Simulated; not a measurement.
# Ag2Cl2, r2SCAN: a self-consistent calculation at fixed positions

Program: an electronic-structure code (development build), plane waves with its own PAW datasets. The cell is strained, with displaced atoms. It was generated, and needn't be a real material.

## Input

Lengths are in Å, energies in eV and positions fractional. Keys for the starting density, mixing and convergence are left out.

```yaml
crystal:
  lattice:
    - [-2.780466, -0.043171, 2.605259]
    - [2.987581, 0.057993, 2.812375]
    - [0.101164, 5.737857, 0.014822]
  atoms:
    - { symbol: Ag, position: [0.985918, 0.008734, 0.503984] }
    - { symbol: Ag, position: [0.512402, 0.495508, 0.006457] }
    - { symbol: Cl, position: [0.999712, 0.009766, 0.00632] }
    - { symbol: Cl, position: [0.493579, 0.507703, 0.495482] }
kpoints:
  mp_grid: { grid: [5, 5, 3], shift: [0.0, 0.0, 0.0] }
magnetization:
  spin_polarized: false
scf:
  occupations: { method: gaussian, width: 0.2195 }
  lower_state_search: "off"
hamiltonian:
  pseudopotentials: { kind: paw }
  xc: r2scan
basis:
  ecutwfc: 500
```

## Result

- Free energy: -17377.4327 eV per cell, -4344.3582 eV per atom (its zero depends on the PAW datasets)
- Energy extrapolated to zero smearing: -17377.4327 eV per cell
- Valence electrons: 52
- k-points at the start of the run: 38
- Spin: not polarised

Electrons near each atom are the smooth valence density's integral over a sphere (radii in Å: Ag 1.40, Cl 1.28). The spheres may overlap, only waves up to 11 Å⁻¹ are summed, and the values aren't ionic charges.

| Atom | Electrons |
|---|---|
| Ag 1 | 17.83 |
| Ag 2 | 17.83 |
| Cl 3 | 6.20 |
| Cl 4 | 6.20 |

Long-wave Fourier components of the smooth valence density, as its integral over the cell times exp(-iG·r), in electrons:

| h k l | d, Å | Re | Im |
|---|---|---|---|
| 0 0 1 | 5.735 | -0.01 | -0.66 |
| 0 1 0 | 4.094 | -0.02 | -1.31 |
| 1 0 0 | 3.802 | -0.01 | 2.24 |
| 0 1 1 | 3.376 | -19.2 | 0.77 |
| 0 1 -1 | 3.290 | -19.0 | -0.92 |
| 1 0 -1 | 3.200 | -18.8 | -0.80 |
| 1 0 1 | 3.139 | -18.6 | 0.83 |
| 1 -1 0 | 2.877 | 31.0 | 0.95 |
| 0 0 2 | 2.868 | 31.0 | -1.69 |
| 1 1 0 | 2.703 | 29.4 | -0.39 |
| 1 -1 -1 | 2.608 | 0.13 | -2.54 |
| 1 -1 1 | 2.536 | -0.02 | -3.17 |
| 1 1 1 | 2.449 | -0.06 | -1.35 |
| 1 1 -1 | 2.442 | 0.02 | -0.69 |

This state isn't known to be the ground state.
